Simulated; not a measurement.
# LaS2Rb, r2SCAN: a self-consistent calculation at fixed positions

Program: an electronic-structure code (development build), plane waves with its own PAW datasets. The cell matches entry 4030785 of the Crystallography Open Database, at 1.036 times its volume per atom.

## Input

Lengths are in Å, energies in eV and positions fractional. Keys for the starting density, mixing and convergence are left out.

```yaml
crystal:
  lattice:
    - [4.347147, 0.0, 0.0]
    - [-2.173574, 3.764745, 0.0]
    - [-2.173574, 1.254915, 7.73433]
  atoms:
    - { symbol: La, position: [0.5, 0.5, 0.5] }
    - { symbol: S, position: [0.2337, 0.7663, 0.7011] }
    - { symbol: S, position: [0.7663, 0.2337, 0.2989] }
    - { symbol: Rb, position: [0.0, 0.0, 0.0] }
kpoints:
  mp_grid: { grid: [5, 5, 3], shift: [0.5, 0.5, 0.5] }
magnetization:
  spin_polarized: false
scf:
  occupations: { method: fermi_dirac }
  lower_state_search: "off"
hamiltonian:
  pseudopotentials: { kind: paw }
  xc: r2scan
basis:
  ecutwfc: 500
```

## Result

- Free energy: -11363.0245 eV per cell, -2840.7561 eV per atom (its zero depends on the PAW datasets)
- Energy extrapolated to zero smearing: -11363.0245 eV per cell
- Valence electrons: 32
- k-points at the start of the run: 24
- Spin: not polarised

Electrons near each atom are the smooth valence density's integral over a sphere (radii in Å: La 1.40, S 1.32, Rb 1.40). The spheres may overlap, only waves up to 11 Å⁻¹ are summed, and the values aren't ionic charges.

| Atom | Electrons |
|---|---|
| La 1 | 8.09 |
| S 2 | 5.35 |
| S 3 | 5.35 |
| Rb 4 | 7.47 |

Long-wave Fourier components of the smooth valence density, as its integral over the cell times exp(-iG·r), in electrons:

| h k l | d, Å | Re | Im |
|---|---|---|---|
| 0 0 1 | 7.734 | -4.66 | 0.00 |
| 0 0 2 | 3.867 | 4.80 | 0.00 |
| 1 0 0 | 3.716 | 0.69 | 0.00 |
| 0 1 0 | 3.716 | 0.69 | 0.00 |
| 1 -1 -1 | 3.716 | 0.69 | 0.00 |
| 0 1 1 | 3.581 | 3.34 | 0.00 |
| 1 0 -1 | 3.581 | 3.34 | 0.00 |
| 1 -1 0 | 3.581 | 3.34 | 0.00 |
| 1 0 1 | 3.158 | 14.2 | 0.00 |
| 1 -1 -2 | 3.158 | 14.2 | 0.00 |
| 0 1 -1 | 3.158 | 14.2 | 0.00 |
| 1 0 -2 | 2.924 | 2.74 | 0.00 |
| 0 1 2 | 2.924 | 2.74 | 0.00 |
| 1 -1 1 | 2.924 | 2.74 | 0.00 |

This state isn't known to be the ground state.
